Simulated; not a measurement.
# Ca2Hg4, PBE: a self-consistent calculation at fixed positions

Program: an electronic-structure code (development build), plane waves with its own PAW datasets. The cell is a known structure type with other elements put in, then strained and with its atoms displaced. It was generated, and needn't be a real material.

## Input

Lengths are in Å, energies in eV and positions fractional. Keys for the starting density, mixing and convergence are left out.

```yaml
crystal:
  lattice:
    - [2.363921, 4.150096, -0.042108]
    - [-2.421926, 4.183585, 0.00136]
    - [-0.06705, -0.036289, 7.459265]
  atoms:
    - { symbol: Ca, position: [0.985392, 0.031105, 0.239531] }
    - { symbol: Ca, position: [0.005235, 0.028026, 0.737294] }
    - { symbol: Hg, position: [0.371066, 0.289805, 0.44293] }
    - { symbol: Hg, position: [0.656911, 0.65402, 0.96191] }
    - { symbol: Hg, position: [0.356101, 0.31302, 0.048841] }
    - { symbol: Hg, position: [0.660955, 0.672613, 0.544153] }
kpoints:
  mp_grid: { grid: [5, 4, 3], shift: [0.5, 0.5, 0.5] }
magnetization:
  spin_polarized: false
scf:
  occupations: { method: fermi_dirac }
  lower_state_search: "off"
hamiltonian:
  pseudopotentials: { kind: paw }
  xc: pbe
basis:
  ecutwfc: 420
```

## Result

- Free energy: -58889.6743 eV per cell, -9814.9457 eV per atom (its zero depends on the PAW datasets)
- Energy extrapolated to zero smearing: -58889.6184 eV per cell
- Valence electrons: 100
- k-points at the start of the run: 30
- Spin: not polarised

Electrons near each atom are the smooth valence density's integral over a sphere (radii in Å: Ca 1.40, Hg 1.40). The spheres may overlap, only waves up to 11 Å⁻¹ are summed, and the values aren't ionic charges.

| Atom | Electrons |
|---|---|
| Ca 1 | 8.46 |
| Ca 2 | 8.42 |
| Hg 3 | 18.71 |
| Hg 4 | 18.68 |
| Hg 5 | 18.71 |
| Hg 6 | 18.69 |

Long-wave Fourier components of the smooth valence density, as its integral over the cell times exp(-iG·r), in electrons:

| h k l | d, Å | Re | Im |
|---|---|---|---|
| 0 0 1 | 7.458 | 0.37 | -2.63 |
| 0 1 0 | 4.175 | -12.0 | -5.48 |
| 1 1 0 | 4.166 | -15.4 | -3.33 |
| 1 0 0 | 4.124 | -22.9 | 3.06 |
| 0 0 2 | 3.729 | 35.3 | -1.70 |
| 0 1 1 | 3.660 | -18.9 | -1.18 |
| 1 1 -1 | 3.653 | -13.2 | -1.80 |
| 1 0 -1 | 3.641 | 12.8 | -3.24 |
| 0 1 -1 | 3.626 | 11.8 | 0.54 |
| 1 1 1 | 3.622 | 17.4 | 1.07 |
| 1 0 1 | 3.578 | -12.0 | 1.15 |
| 0 1 2 | 2.796 | -24.6 | 0.90 |
| 1 0 -2 | 2.795 | -34.4 | 5.25 |
| 1 1 -2 | 2.792 | -27.2 | 0.41 |

This state isn't known to be the ground state.
